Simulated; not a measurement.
# Si4Y2, a composed functional: a self-consistent calculation at fixed positions

Program: an electronic-structure code (development build), plane waves with its own PAW datasets. The cell is strained, with displaced atoms. It was generated, and needn't be a real material.

## Input

Lengths are in Å, energies in eV and positions fractional. Keys for the starting density, mixing and convergence are left out.

```yaml
crystal:
  lattice:
    - [5.956555, 3.325053, 0.130361]
    - [-1.921498, 3.214165, -0.041215]
    - [0.09225, 0.002085, 4.259057]
  atoms:
    - { symbol: Si, position: [0.157424, 0.452285, 0.5008] }
    - { symbol: Si, position: [0.657161, 0.955359, 0.509603] }
    - { symbol: Si, position: [0.341825, 0.969896, 0.514265] }
    - { symbol: Si, position: [0.83257, 0.514728, 0.528497] }
    - { symbol: "Y", position: [0.999957, 0.021104, 0.002331] }
    - { symbol: "Y", position: [0.510178, 0.464892, 0.992694] }
kpoints:
  mp_grid: { grid: [2, 3, 3], shift: [0, 0, 0] }
magnetization:
  spin_polarized: false
scf:
  occupations: { method: fermi_dirac }
hamiltonian:
  pseudopotentials: { kind: paw }
  xc:
    exchange: pbe
    correlation: pbe
    exx: { coeff: 0.13, omega: 0.203 }
basis:
  ecutwfc: 420
```

## Result

The hybrid ran on the mesh above. Its free energy and density were then corrected to a 3×5×4 mesh, by adding the change that a PBE run showed between the two meshes.

- Free energy: -10246.2180 eV per cell, -1707.7030 eV per atom (its zero depends on the PAW datasets)
- Valence electrons: 38
- k-points at the start of the run: 10
- Spin: not polarised

Electrons near each atom are the smooth valence density's integral over a sphere (radii in Å: Si 1.40, Y 1.40). The spheres may overlap, only waves up to 11 Å⁻¹ are summed, and the values aren't ionic charges.

| Atom | Electrons |
|---|---|
| Si 1 | 3.86 |
| Si 2 | 4.02 |
| Si 3 | 3.90 |
| Si 4 | 3.95 |
| Y 5 | 8.96 |
| Y 6 | 8.97 |

Long-wave Fourier components of the smooth valence density, as its integral over the cell times exp(-iG·r), in electrons:

| h k l | d, Å | Re | Im |
|---|---|---|---|
| 1 0 0 | 6.815 | -0.14 | 0.70 |
| 0 0 1 | 4.256 | 5.93 | 0.97 |
| 0 1 0 | 3.743 | 0.08 | -1.84 |
| 1 0 1 | 3.672 | -0.13 | -0.01 |
| 1 0 -1 | 3.550 | 0.36 | 0.74 |
| 2 0 0 | 3.408 | 9.44 | -0.88 |
| 1 -1 0 | 3.321 | 9.04 | -0.45 |
| 1 1 0 | 3.241 | 7.83 | -0.53 |
| 0 1 -1 | 2.840 | 0.08 | -1.68 |
| 0 1 1 | 2.782 | 0.05 | -2.25 |
| 2 0 1 | 2.710 | 10.4 | -0.48 |
| 1 -1 1 | 2.666 | 10.2 | -0.87 |
| 2 0 -1 | 2.612 | 9.88 | -0.53 |
| 1 1 1 | 2.579 | 10.2 | 0.41 |

This state isn't known to be the ground state.
